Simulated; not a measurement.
# PdCs2Br6, r2SCAN: a self-consistent calculation at fixed positions

Program: an electronic-structure code (development build), plane waves with its own PAW datasets. The cell is a known structure type with other elements put in, at an estimated volume. It was generated, and needn't be a real material.

## Input

Lengths are in Å, energies in eV and positions fractional. Keys for the starting density, mixing and convergence are left out.

```yaml
crystal:
  lattice:
    - [0.0, 5.213074, 5.213074]
    - [5.213074, 0.0, 5.213074]
    - [5.213074, 5.213074, 0.0]
  atoms:
    - { symbol: Pd, position: [0.0, 0.0, 0.0] }
    - { symbol: Cs, position: [0.25, 0.25, 0.25] }
    - { symbol: Cs, position: [0.75, 0.75, 0.75] }
    - { symbol: Br, position: [0.76201, 0.23799, 0.23799] }
    - { symbol: Br, position: [0.23799, 0.76201, 0.23799] }
    - { symbol: Br, position: [0.23799, 0.76201, 0.76201] }
    - { symbol: Br, position: [0.76201, 0.23799, 0.76201] }
    - { symbol: Br, position: [0.23799, 0.23799, 0.76201] }
    - { symbol: Br, position: [0.76201, 0.76201, 0.23799] }
kpoints:
  mp_grid: { grid: [3, 3, 3], shift: [0.0, 0.0, 0.0] }
magnetization:
  spin_polarized: false
scf:
  occupations: { method: fermi_dirac }
  lower_state_search: "off"
hamiltonian:
  pseudopotentials: { kind: paw }
  xc: r2scan
basis:
  ecutwfc: 500
```

## Result

- Free energy: -35125.3242 eV per cell, -3902.8138 eV per atom (its zero depends on the PAW datasets)
- Energy extrapolated to zero smearing: -35125.3209 eV per cell
- Valence electrons: 78
- k-points at the start of the run: 4
- Spin: not polarised

Electrons near each atom are the smooth valence density's integral over a sphere (radii in Å: Pd 1.40, Cs 1.40, Br 1.40). The spheres may overlap, only waves up to 11 Å⁻¹ are summed, and the values aren't ionic charges.

| Atom | Electrons |
|---|---|
| Pd 1 | 17.34 |
| Cs 2 | 6.70 |
| Cs 3 | 6.70 |
| Br 4 | 6.09 |
| Br 5 | 6.09 |
| Br 6 | 6.09 |
| Br 7 | 6.09 |
| Br 8 | 6.09 |
| Br 9 | 6.09 |

Long-wave Fourier components of the smooth valence density, as its integral over the cell times exp(-iG·r), in electrons:

| h k l | d, Å | Re | Im |
|---|---|---|---|
| 0 0 1 | 6.019 | 18.4 | 0.00 |
| 0 1 0 | 6.019 | 18.4 | 0.00 |
| 1 0 0 | 6.019 | 18.4 | 0.00 |
| 1 1 1 | 6.019 | 18.4 | 0.00 |
| 0 1 1 | 5.213 | 13.7 | 0.00 |
| 1 0 1 | 5.213 | 13.7 | 0.00 |
| 1 1 0 | 5.213 | 13.7 | 0.00 |
| 0 1 -1 | 3.686 | 13.8 | 0.00 |
| 1 0 -1 | 3.686 | 13.8 | 0.00 |
| 1 1 2 | 3.686 | 13.8 | 0.00 |
| 1 2 1 | 3.686 | 13.8 | 0.00 |
| 1 -1 0 | 3.686 | 13.8 | 0.00 |
| 2 1 1 | 3.686 | 13.8 | 0.00 |
| 0 1 2 | 3.144 | 11.5 | 0.00 |

This state isn't known to be the ground state.
